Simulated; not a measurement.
# K2PdCl4, PBE with spin-orbit coupling: a self-consistent calculation at fixed positions

Program: an electronic-structure code (development build), plane waves with its own PAW datasets. The cell is strained, with displaced atoms. It was generated, and needn't be a real material.

## Input

Lengths are in Å, energies in eV and positions fractional. Keys for the starting density, mixing and convergence are left out.

```yaml
crystal:
  lattice:
    - [7.291698, 0.092385, -0.14192]
    - [0.092385, 6.887504, 0.13238]
    - [-0.082652, 0.077096, 4.139899]
  atoms:
    - { symbol: K, position: [0.982009, 0.501026, 0.541848] }
    - { symbol: K, position: [0.510175, 0.010577, 0.524362] }
    - { symbol: Pd, position: [0.026853, 0.995828, 0.984913], spin: 1, spin_axis: [0.99973, 0.01267, -0.01946] }
    - { symbol: Cl, position: [0.246027, 0.21444, 0.992145] }
    - { symbol: Cl, position: [0.802118, 0.22171, 0.035931] }
    - { symbol: Cl, position: [0.789549, 0.784209, 0.976437] }
    - { symbol: Cl, position: [0.252173, 0.775141, 0.007669] }
kpoints:
  mp_grid: { grid: [3, 3, 4], shift: [0.5, 0.5, 0.0] }
magnetization:
  noncollinear: true
  spin_orbit: true
scf:
  occupations: { method: fermi_dirac, width: 0.0313 }
hamiltonian:
  pseudopotentials: { kind: paw_fr }
  xc: pbe
total_charge: -1
basis:
  ecutwfc: 420
```

## Result

- Free energy: -14372.7535 eV per cell, -2053.2505 eV per atom (its zero depends on the PAW datasets)
- Energy extrapolated to zero smearing: -14372.7499 eV per cell
- Valence electrons: 65
- k-points at the start of the run: 36
- Spin: spinor wavefunctions
- Total spin moment of the cell: about (0.8, 0.0, 0.0) μB

Electrons near each atom are the smooth valence density's integral over a sphere (radii in Å: K 1.40, Pd 1.40, Cl 1.28). The spheres may overlap, only waves up to 11 Å⁻¹ are summed, and the values aren't ionic charges. The spin moments are the program's own, under a smooth weight round each atom that overlaps its neighbours', so an atom can show some of a neighbour's spin and they needn't add up to the total.

| Atom | Electrons | Spin moment (x, y, z), μB |
|---|---|---|
| K 1 | 7.84 | 0.00, 0.00, 0.00 |
| K 2 | 7.84 | 0.00, 0.00, 0.00 |
| Pd 3 | 17.78 | 0.43, 0.01, -0.01 |
| Cl 4 | 6.38 | 0.08, 0.00, 0.00 |
| Cl 5 | 6.37 | 0.07, 0.00, 0.00 |
| Cl 6 | 6.35 | 0.07, 0.00, 0.00 |
| Cl 7 | 6.39 | 0.07, 0.00, 0.00 |

Long-wave Fourier components of the smooth valence density, as its integral over the cell times exp(-iG·r), in electrons:

| h k l | d, Å | Re | Im |
|---|---|---|---|
| 1 0 0 | 7.285 | 20.0 | -1.95 |
| 0 1 0 | 6.882 | 21.2 | 0.01 |
| 1 1 0 | 5.072 | 1.90 | -2.68 |
| 1 -1 0 | 4.936 | 1.75 | -3.17 |
| 0 0 1 | 4.135 | 21.4 | 3.59 |
| 1 0 -1 | 3.660 | 15.3 | -5.44 |
| 2 0 0 | 3.643 | 7.60 | 0.97 |
| 0 1 1 | 3.607 | 15.0 | 1.37 |
| 1 0 1 | 3.536 | 15.5 | -1.95 |
| 0 1 -1 | 3.486 | 16.9 | 0.17 |
| 0 2 0 | 3.441 | 8.41 | -0.37 |
| 1 -1 -1 | 3.259 | 22.2 | -2.05 |
| 2 1 0 | 3.256 | 9.36 | -5.62 |
| 1 1 1 | 3.206 | 22.5 | -5.12 |

This state isn't known to be the ground state.
